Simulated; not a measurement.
# Se2Cu3Cl2S6, r2SCAN: a self-consistent calculation at fixed positions

Program: an electronic-structure code (development build), plane waves with its own PAW datasets. The cell is a slab in vacuum. It was generated, and needn't be a real material.

## Input

Lengths are in Å, energies in eV and positions fractional. Keys for the starting density, mixing and convergence are left out.

```yaml
crystal:
  lattice:
    - [6.054608, 0.0, 0.0]
    - [2.376465, 8.115666, 0.0]
    - [0.0, 0.0, 17.410019]
  atoms:
    - { symbol: Se, position: [0.861715, 0.74296, 0.019362] }
    - { symbol: Se, position: [0.266328, 0.322111, 0.121283] }
    - { symbol: Cu, position: [0.05741, 0.024717, 0.073399] }
    - { symbol: Cu, position: [0.62183, 0.91412, 0.203671] }
    - { symbol: Cu, position: [0.802025, 0.303239, 0.250678] }
    - { symbol: Cl, position: [0.430909, 0.705689, 0.165266] }
    - { symbol: Cl, position: [0.973385, 0.511481, 0.296265] }
    - { symbol: S, position: [0.378448, 0.993876, 0.300901] }
    - { symbol: S, position: [0.294329, 0.164999, 0.033221] }
    - { symbol: S, position: [0.024162, 0.216373, 0.152475] }
    - { symbol: S, position: [0.839081, 0.890477, 0.099666] }
    - { symbol: S, position: [0.52862, 0.217487, 0.180729] }
    - { symbol: S, position: [0.89552, 0.993321, 0.275826] }
kpoints:
  mp_grid: { grid: [3, 3, 1], shift: [0.5, 0.5, 0.0] }
magnetization:
  spin_polarized: false
scf:
  occupations: { method: gaussian, width: 0.0503 }
  lower_state_search: "off"
hamiltonian:
  pseudopotentials: { kind: paw }
  xc: r2scan
basis:
  ecutwfc: 500
```

## Result

- Free energy: -38444.2919 eV per cell, -2957.2532 eV per atom (its zero depends on the PAW datasets)
- Energy extrapolated to zero smearing: -38444.2780 eV per cell
- Valence electrons: 139
- k-points at the start of the run: 5
- Spin: not polarised

Electrons near each atom are the smooth valence density's integral over a sphere (radii in Å: Se 1.40, Cu 1.40, Cl 1.28, S 1.32). The spheres may overlap, only waves up to 11 Å⁻¹ are summed, and the values aren't ionic charges.

| Atom | Electrons |
|---|---|
| Se 1 | 15.40 |
| Se 2 | 16.21 |
| Cu 3 | 19.06 |
| Cu 4 | 18.72 |
| Cu 5 | 18.43 |
| Cl 6 | 6.11 |
| Cl 7 | 6.11 |
| S 8 | 4.95 |
| S 9 | 5.63 |
| S 10 | 5.85 |
| S 11 | 6.10 |
| S 12 | 5.85 |
| S 13 | 5.02 |

Long-wave Fourier components of the smooth valence density, as its integral over the cell times exp(-iG·r), in electrons:

| h k l | d, Å | Re | Im |
|---|---|---|---|
| 0 0 1 | 17.410 | 64.0 | -96.6 |
| 0 0 2 | 8.705 | -23.9 | -56.7 |
| 0 1 0 | 8.116 | 31.7 | -13.5 |
| 0 1 1 | 7.356 | 2.10 | -18.1 |
| 0 1 -1 | 7.356 | 38.6 | 20.8 |
| 0 1 2 | 5.936 | -6.13 | -0.60 |
| 0 1 -2 | 5.936 | 11.1 | 38.2 |
| 1 0 0 | 5.811 | 19.0 | 16.8 |
| 0 0 3 | 5.803 | -7.89 | -0.99 |
| 1 1 0 | 5.515 | -17.7 | -1.31 |
| 1 0 1 | 5.512 | 33.3 | -6.78 |
| 1 0 -1 | 5.512 | -0.59 | -0.60 |
| 1 1 1 | 5.257 | -17.7 | 15.6 |
| 1 1 -1 | 5.257 | -5.16 | -0.70 |

This state isn't known to be the ground state.
